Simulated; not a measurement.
# GaOs2, r2SCAN: a self-consistent calculation at fixed positions

Program: an electronic-structure code (development build), plane waves with its own PAW datasets. The cell is a known structure type with other elements put in, at an estimated volume. It was generated, and needn't be a real material.

## Input

Lengths are in Å, energies in eV and positions fractional. Keys for the starting density, mixing and convergence are left out.

```yaml
crystal:
  lattice:
    - [0.0, 2.75655008, 2.75655008]
    - [2.75655008, 0.0, 2.75655008]
    - [2.75655008, 2.75655008, 0.0]
  atoms:
    - { symbol: Ga, position: [0.0, 0.0, 0.0] }
    - { symbol: Os, position: [0.25, 0.25, 0.25] }
    - { symbol: Os, position: [0.75, 0.75, 0.75] }
kpoints:
  mp_grid: { grid: [6, 6, 6], shift: [0.0, 0.0, 0.0] }
magnetization:
  spin_polarized: false
scf:
  occupations: { method: fermi_dirac }
  lower_state_search: "off"
hamiltonian:
  pseudopotentials: { kind: paw }
  xc: r2scan
basis:
  ecutwfc: 500
```

## Result

- Free energy: -26582.0720 eV per cell, -8860.6907 eV per atom (its zero depends on the PAW datasets)
- Energy extrapolated to zero smearing: -26582.0061 eV per cell
- Valence electrons: 45
- k-points at the start of the run: 16
- Spin: not polarised

Electrons near each atom are the smooth valence density's integral over a sphere (radii in Å: Ga 1.40, Os 1.40). The spheres may overlap, only waves up to 11 Å⁻¹ are summed, and the values aren't ionic charges.

| Atom | Electrons |
|---|---|
| Ga 1 | 13.79 |
| Os 2 | 15.23 |
| Os 3 | 15.23 |

Long-wave Fourier components of the smooth valence density, as its integral over the cell times exp(-iG·r), in electrons:

| h k l | d, Å | Re | Im |
|---|---|---|---|
| 0 0 1 | 3.183 | 9.41 | 0.00 |
| 0 1 0 | 3.183 | 9.41 | 0.00 |
| 1 0 0 | 3.183 | 9.41 | 0.00 |
| 1 1 1 | 3.183 | 9.41 | 0.00 |
| 0 1 1 | 2.757 | -7.89 | 0.00 |
| 1 0 1 | 2.757 | -7.89 | 0.00 |
| 1 1 0 | 2.757 | -7.89 | 0.00 |
| 0 1 -1 | 1.949 | 16.5 | 0.00 |
| 1 0 -1 | 1.949 | 16.5 | 0.00 |
| 1 1 2 | 1.949 | 16.5 | 0.00 |
| 1 2 1 | 1.949 | 16.5 | 0.00 |
| 1 -1 0 | 1.949 | 16.5 | 0.00 |
| 2 1 1 | 1.949 | 16.5 | 0.00 |
| 0 1 2 | 1.662 | 5.80 | 0.00 |

This state isn't known to be the ground state.
